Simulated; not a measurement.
# Nb5Cu4P4, a composed functional: a self-consistent calculation at fixed positions

Program: an electronic-structure code (development build), plane waves with its own PAW datasets. The cell is a known structure type with other elements put in, at an estimated volume. It was generated, and needn't be a real material.

## Input

Lengths are in Å, energies in eV and positions fractional. Keys for the starting density, mixing and convergence are left out.

```yaml
crystal:
  lattice:
    - [0.0, 0.0, 3.594907]
    - [5.093032, -5.093032, 1.797454]
    - [5.093032, 5.093032, -1.797454]
  atoms:
    - { symbol: Nb, position: [0.0, 0.0, 0.0] }
    - { symbol: Nb, position: [0.37722, 0.93317, 0.68761] }
    - { symbol: Nb, position: [0.31039, 0.31239, 0.93317] }
    - { symbol: Nb, position: [0.62278, 0.06683, 0.31239] }
    - { symbol: Nb, position: [0.68961, 0.68761, 0.06683] }
    - { symbol: Cu, position: [0.11385, 0.2915, 0.5192] }
    - { symbol: Cu, position: [0.40535, 0.4808, 0.2915] }
    - { symbol: Cu, position: [0.88615, 0.7085, 0.4808] }
    - { symbol: Cu, position: [0.59465, 0.5192, 0.7085] }
    - { symbol: P, position: [0.2434, 0.8174, 0.3042] }
    - { symbol: P, position: [0.0608, 0.6958, 0.8174] }
    - { symbol: P, position: [0.7566, 0.1826, 0.6958] }
    - { symbol: P, position: [0.9392, 0.3042, 0.1826] }
kpoints:
  mp_grid: { grid: [5, 3, 3], shift: [0.0, 0.0, 0.0] }
magnetization:
  spin_polarized: false
scf:
  occupations: { method: gaussian, width: 0.125 }
  lower_state_search: "off"
hamiltonian:
  pseudopotentials: { kind: paw }
  xc: { exchange: rpbe, correlation: lyp }
basis:
  ecutwfc: 420
```

## Result

- Free energy: -52352.7852 eV per cell, -4027.1373 eV per atom (its zero depends on the PAW datasets)
- Energy extrapolated to zero smearing: -52352.7638 eV per cell
- Valence electrons: 161
- k-points at the start of the run: 23
- Spin: not polarised

Electrons near each atom are the smooth valence density's integral over a sphere (radii in Å: Nb 1.40, Cu 1.40, P 1.39). The spheres may overlap, only waves up to 11 Å⁻¹ are summed, and the values aren't ionic charges.

| Atom | Electrons |
|---|---|
| Nb 1 | 11.74 |
| Nb 2 | 11.43 |
| Nb 3 | 11.44 |
| Nb 4 | 11.43 |
| Nb 5 | 11.44 |
| Cu 6 | 18.83 |
| Cu 7 | 18.83 |
| Cu 8 | 18.83 |
| Cu 9 | 18.83 |
| P 10 | 5.11 |
| P 11 | 5.11 |
| P 12 | 5.11 |
| P 13 | 5.11 |

Long-wave Fourier components of the smooth valence density, as its integral over the cell times exp(-iG·r), in electrons:

| h k l | d, Å | Re | Im |
|---|---|---|---|
| 0 1 0 | 7.203 | -20.7 | 0.00 |
| 0 0 1 | 7.203 | -20.7 | 0.00 |
| 0 1 1 | 5.093 | 11.7 | 0.00 |
| 0 1 -1 | 5.093 | 11.7 | 0.00 |
| 0 2 0 | 3.601 | 3.69 | 0.00 |
| 0 0 2 | 3.601 | 3.69 | 0.00 |
| 1 0 0 | 3.390 | -6.94 | 0.00 |
| 1 0 -1 | 3.390 | -6.93 | 0.00 |
| 1 1 0 | 3.390 | -6.93 | 0.00 |
| 1 1 -1 | 3.390 | -6.93 | 0.00 |
| 0 1 2 | 3.221 | 15.9 | 0.00 |
| 0 1 -2 | 3.221 | 8.26 | 0.00 |
| 0 2 1 | 3.221 | 8.26 | 0.00 |
| 0 2 -1 | 3.221 | 15.9 | 0.00 |

This state isn't known to be the ground state.
